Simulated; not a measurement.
# NaO2Pd, LDA with spin-orbit coupling: a self-consistent calculation at fixed positions

Program: an electronic-structure code (development build), plane waves with its own PAW datasets. The cell is a known structure type with other elements put in, then strained and with its atoms displaced. It was generated, and needn't be a real material.

## Input

Lengths are in Å, energies in eV and positions fractional. Keys for the starting density, mixing and convergence are left out.

```yaml
crystal:
  lattice:
    - [3.156685, -0.00208, -0.000963]
    - [-1.580144, 2.723723, -0.011147]
    - [-0.000409, -1.837559, 5.173217]
  atoms:
    - { symbol: Na, position: [0.053794, 0.039432, 0.012205] }
    - { symbol: O, position: [0.183546, 0.433424, 0.666748] }
    - { symbol: O, position: [0.728701, 0.522584, 0.303184] }
    - { symbol: Pd, position: [0.55501, 0.02898, 0.523083], spin: 1, spin_axis: [-7.0e-05, -0.33472, 0.94232] }
kpoints:
  mp_grid: { grid: [7, 7, 4], shift: [0.0, 0.5, 0.5] }
magnetization:
  noncollinear: true
  spin_orbit: true
scf:
  occupations: { method: fermi_dirac }
hamiltonian:
  pseudopotentials: { kind: paw_fr }
  xc: lda
basis:
  ecutwfc: 420
```

## Result

- Free energy: -9420.9807 eV per cell, -2355.2452 eV per atom (its zero depends on the PAW datasets)
- Energy extrapolated to zero smearing: -9420.9329 eV per cell
- Valence electrons: 39
- k-points at the start of the run: 196
- Spin: spinor wavefunctions, with every site's spin moment under 0.01 μB

Electrons near each atom are the smooth valence density's integral over a sphere (radii in Å: Na 1.40, O 0.95, Pd 1.40). The spheres may overlap, only waves up to 11 Å⁻¹ are summed, and the values aren't ionic charges.

| Atom | Electrons |
|---|---|
| Na 1 | 8.49 |
| O 2 | 5.79 |
| O 3 | 5.61 |
| Pd 4 | 18.12 |

Long-wave Fourier components of the smooth valence density, as its integral over the cell times exp(-iG·r), in electrons:

| h k l | d, Å | Re | Im |
|---|---|---|---|
| 0 0 1 | 5.165 | -11.7 | 1.11 |
| 1 -1 0 | 2.689 | -2.93 | 1.24 |
| 1 0 0 | 2.686 | -2.81 | 1.72 |
| 0 1 -1 | 2.686 | -3.04 | -0.67 |
| 0 0 2 | 2.583 | 10.6 | -4.81 |
| 1 -1 1 | 2.580 | 8.33 | -5.88 |
| 1 0 -1 | 2.578 | 8.43 | -4.98 |
| 0 1 0 | 2.562 | 8.37 | -4.40 |
| 0 1 -2 | 2.237 | 20.0 | 0.10 |
| 1 -1 -1 | 2.229 | 20.1 | 0.03 |
| 1 0 1 | 2.226 | 18.2 | -4.27 |
| 1 -1 2 | 2.054 | 2.19 | 3.35 |
| 1 0 -2 | 2.053 | 1.64 | -0.22 |
| 0 1 1 | 2.037 | 1.72 | 1.66 |

This state isn't known to be the ground state.
